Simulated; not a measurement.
# Rh4As4, r2SCAN with spin-orbit coupling: a self-consistent calculation at fixed positions

Program: an electronic-structure code (development build), plane waves with its own PAW datasets. The cell is strained, with displaced atoms. It was generated, and needn't be a real material.

## Input

Lengths are in Å, energies in eV and positions fractional. Keys for the starting density, mixing and convergence are left out.

```yaml
crystal:
  lattice:
    - [5.521626, -0.06688, -0.003011]
    - [-0.042603, 3.702286, 0.075071]
    - [-0.003215, 0.125818, 5.971147]
  atoms:
    - { symbol: Rh, position: [0.03688, 0.210094, 0.175744], spin: 1, spin_axis: [-0.00054, 0.02107, 0.99978] }
    - { symbol: Rh, position: [0.505373, 0.765713, 0.74069], spin: 1, spin_axis: [-0.00054, 0.02107, 0.99978] }
    - { symbol: Rh, position: [0.535468, 0.253993, 0.309219], spin: 1, spin_axis: [-0.00054, 0.02107, 0.99978] }
    - { symbol: Rh, position: [0.933191, 0.695871, 0.787846], spin: 1, spin_axis: [-0.00054, 0.02107, 0.99978] }
    - { symbol: As, position: [0.202971, 0.251588, 0.59726] }
    - { symbol: As, position: [0.31877, 0.727267, 0.065418] }
    - { symbol: As, position: [0.686011, 0.218352, 0.920078] }
    - { symbol: As, position: [0.762104, 0.757387, 0.402733] }
kpoints:
  mp_grid: { grid: [3, 5, 3], shift: [0.5, 0.0, 0.0] }
magnetization:
  noncollinear: true
  spin_orbit: true
scf:
  occupations: { method: cold, width: 0.1342 }
hamiltonian:
  pseudopotentials: { kind: paw_fr }
  xc: r2scan
basis:
  ecutwfc: 500
```

## Result

- Free energy: -45081.4956 eV per cell, -5635.1869 eV per atom (its zero depends on the PAW datasets)
- Energy extrapolated to zero smearing: -45081.4964 eV per cell
- Valence electrons: 128
- k-points at the start of the run: 45
- Spin: spinor wavefunctions, with every site's spin moment under 0.01 μB

Electrons near each atom are the smooth valence density's integral over a sphere (radii in Å: Rh 1.40, As 1.40). The spheres may overlap, only waves up to 11 Å⁻¹ are summed, and the values aren't ionic charges.

| Atom | Electrons |
|---|---|
| Rh 1 | 16.41 |
| Rh 2 | 17.03 |
| Rh 3 | 16.73 |
| Rh 4 | 16.67 |
| As 5 | 14.17 |
| As 6 | 14.58 |
| As 7 | 14.81 |
| As 8 | 14.59 |

Long-wave Fourier components of the smooth valence density, as the integral over the cell of the density times exp(-iG·r), in electrons:

| h k l | d, Å | Re | Im |
|---|---|---|---|
| 0 0 1 | 5.967 | 6.00 | 3.25 |
| 1 0 0 | 5.521 | -7.01 | 7.04 |
| 1 0 -1 | 4.053 | 3.72 | -2.16 |
| 1 0 1 | 4.052 | -0.13 | -1.60 |
| 0 1 0 | 3.699 | 0.88 | -0.28 |
| 0 1 1 | 3.204 | -20.3 | -1.98 |
| 1 -1 0 | 3.107 | 4.47 | 5.25 |
| 0 1 -1 | 3.087 | 20.6 | 4.97 |
| 1 1 0 | 3.040 | -7.73 | -2.06 |
| 0 0 2 | 2.984 | -15.4 | 3.46 |
| 1 -1 -1 | 2.796 | -27.4 | 9.43 |
| 2 0 0 | 2.760 | 4.57 | -5.49 |
| 1 1 1 | 2.747 | 29.4 | -12.5 |
| 1 -1 1 | 2.717 | -27.5 | 1.81 |

This state isn't known to be the ground state.
